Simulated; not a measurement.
# Zn2Cr4S8, a composed functional: a self-consistent calculation at fixed positions

Program: an electronic-structure code (development build), plane waves with its own PAW datasets. The cell matches entry 9012048 of the Crystallography Open Database, at 1.022 times its volume per atom.

## Input

Lengths are in Å, energies in eV and positions fractional. Keys for the starting density, mixing and convergence are left out.

```yaml
crystal:
  lattice:
    - [0.0, 5.03011342, 5.03011342]
    - [5.03011342, 0.0, 5.03011342]
    - [5.03011342, 5.03011342, 0.0]
  atoms:
    - { symbol: Zn, position: [0.0, 0.0, 0.0] }
    - { symbol: Zn, position: [0.25, 0.25, 0.25] }
    - { symbol: Cr, position: [0.625, 0.625, 0.625] }
    - { symbol: Cr, position: [0.125, 0.625, 0.625] }
    - { symbol: Cr, position: [0.625, 0.625, 0.125] }
    - { symbol: Cr, position: [0.625, 0.125, 0.625] }
    - { symbol: S, position: [0.3842, 0.3842, 0.3842] }
    - { symbol: S, position: [0.4026, 0.8658, 0.8658] }
    - { symbol: S, position: [0.3842, 0.3842, 0.8474] }
    - { symbol: S, position: [0.8658, 0.4026, 0.8658] }
    - { symbol: S, position: [0.8474, 0.3842, 0.3842] }
    - { symbol: S, position: [0.8658, 0.8658, 0.8658] }
    - { symbol: S, position: [0.3842, 0.8474, 0.3842] }
    - { symbol: S, position: [0.8658, 0.8658, 0.4026] }
kpoints:
  mp_grid: { grid: [3, 3, 3], shift: [0.0, 0.0, 0.0] }
magnetization:
  spin_polarized: false
scf:
  occupations: { method: gaussian, width: 0.0933 }
  lower_state_search: "off"
hamiltonian:
  pseudopotentials: { kind: paw }
  xc:
    exchange: { pbe: { weight: 1.0, kappa: 0.707, mu: 0.1749 } }
    correlation: pbesol
basis:
  ecutwfc: 420
```

## Result

- Free energy: -27240.4080 eV per cell, -1945.7434 eV per atom (its zero depends on the PAW datasets)
- Energy extrapolated to zero smearing: -27240.3395 eV per cell
- Valence electrons: 128
- k-points at the start of the run: 4
- Spin: not polarised

Electrons near each atom are the smooth valence density's integral over a sphere (radii in Å: Zn 1.40, Cr 1.40, S 1.32). The spheres may overlap, only waves up to 11 Å⁻¹ are summed, and the values aren't ionic charges.

| Atom | Electrons |
|---|---|
| Zn 1 | 11.45 |
| Zn 2 | 11.45 |
| Cr 3 | 13.38 |
| Cr 4 | 13.38 |
| Cr 5 | 13.38 |
| Cr 6 | 13.38 |
| S 7 | 5.39 |
| S 8 | 5.39 |
| S 9 | 5.39 |
| S 10 | 5.39 |
| S 11 | 5.39 |
| S 12 | 5.39 |
| S 13 | 5.39 |
| S 14 | 5.39 |

Long-wave Fourier components of the smooth valence density, as its integral over the cell times exp(-iG·r), in electrons:

| h k l | d, Å | Re | Im |
|---|---|---|---|
| 0 0 1 | 5.808 | -9.12 | 9.12 |
| 0 1 0 | 5.808 | -9.12 | 9.12 |
| 1 0 0 | 5.808 | -9.12 | 9.12 |
| 1 1 1 | 5.808 | -9.12 | -9.12 |
| 0 1 -1 | 3.557 | 18.5 | 0.00 |
| 1 0 -1 | 3.557 | 18.5 | 0.00 |
| 1 1 2 | 3.557 | 18.5 | 0.00 |
| 1 2 1 | 3.557 | 18.5 | 0.00 |
| 1 -1 0 | 3.557 | 18.5 | 0.00 |
| 2 1 1 | 3.557 | 18.5 | 0.00 |
| 0 1 2 | 3.033 | 21.3 | 21.3 |
| 0 2 1 | 3.033 | 21.3 | 21.3 |
| 1 0 2 | 3.033 | 21.3 | 21.3 |
| 1 2 2 | 3.033 | 21.3 | -21.3 |

This state isn't known to be the ground state.
